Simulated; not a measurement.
# ReBa2O6Ca, r2SCAN: a self-consistent calculation at fixed positions

Program: an electronic-structure code (development build), plane waves with its own PAW datasets. The cell is strained, with displaced atoms. It was generated, and needn't be a real material.

## Input

Lengths are in Å, energies in eV and positions fractional. Keys for the starting density, mixing and convergence are left out.

```yaml
crystal:
  lattice:
    - [0.002178, 5.985997, -0.003157]
    - [5.978184, 0.002178, -0.002721]
    - [2.992113, 2.996329, -4.248111]
  atoms:
    - { symbol: Re, position: [0.947264, 0.99252, 0.048555] }
    - { symbol: Ba, position: [0.796478, 0.272701, 0.473231] }
    - { symbol: Ba, position: [0.211667, 0.74213, 0.534249] }
    - { symbol: O, position: [0.27958, 0.207469, 0.963803] }
    - { symbol: O, position: [0.219644, 0.756815, 0.969238] }
    - { symbol: O, position: [0.78678, 0.795403, 0.985595] }
    - { symbol: O, position: [0.815639, 0.260499, 0.974613] }
    - { symbol: O, position: [0.230861, 0.222251, 0.55217] }
    - { symbol: O, position: [0.803187, 0.744384, 0.457337] }
    - { symbol: Ca, position: [0.498823, 0.460628, 0.022858] }
kpoints:
  mp_grid: { grid: [4, 4, 4], shift: [0.0, 0.5, 0.0] }
magnetization:
  spin_polarized: false
scf:
  occupations: { method: fermi_dirac }
  lower_state_search: "off"
hamiltonian:
  pseudopotentials: { kind: paw }
  xc: r2scan
basis:
  ecutwfc: 500
```

## Result

- Free energy: -28052.3205 eV per cell, -2805.2321 eV per atom (its zero depends on the PAW datasets)
- Energy extrapolated to zero smearing: -28052.2140 eV per cell
- Valence electrons: 81
- k-points at the start of the run: 32
- Spin: not polarised

Electrons near each atom are the smooth valence density's integral over a sphere (radii in Å: Re 1.40, Ba 1.40, O 0.95, Ca 1.40). The spheres may overlap, only waves up to 11 Å⁻¹ are summed, and the values aren't ionic charges.

| Atom | Electrons |
|---|---|
| Re 1 | 14.96 |
| Ba 2 | 7.36 |
| Ba 3 | 7.38 |
| O 4 | 5.67 |
| O 5 | 5.64 |
| O 6 | 5.79 |
| O 7 | 5.90 |
| O 8 | 5.67 |
| O 9 | 5.82 |
| Ca 10 | 8.68 |

Long-wave Fourier components of the smooth valence density, as the integral over the cell of the density times exp(-iG·r), in electrons:

| h k l | d, Å | Re | Im |
|---|---|---|---|
| 1 0 1 | 4.895 | 8.05 | 1.33 |
| 0 1 1 | 4.890 | 8.02 | -2.63 |
| 1 0 0 | 4.890 | 12.3 | 2.41 |
| 0 1 0 | 4.886 | 6.35 | -1.24 |
| 0 0 1 | 4.245 | 17.0 | -0.04 |
| 1 1 1 | 4.231 | 17.5 | 2.98 |
| 1 -1 0 | 4.228 | 16.2 | -2.67 |
| 1 1 2 | 2.999 | 11.7 | -1.49 |
| 1 -1 1 | 2.996 | 11.6 | -1.57 |
| 1 -1 -1 | 2.996 | 10.0 | 4.69 |
| 1 1 0 | 2.995 | 10.6 | 4.42 |
| 2 0 1 | 2.993 | 12.0 | 2.09 |
| 0 2 1 | 2.989 | 12.3 | -0.59 |
| 1 0 2 | 2.560 | 2.12 | 0.73 |

This state isn't known to be the ground state.
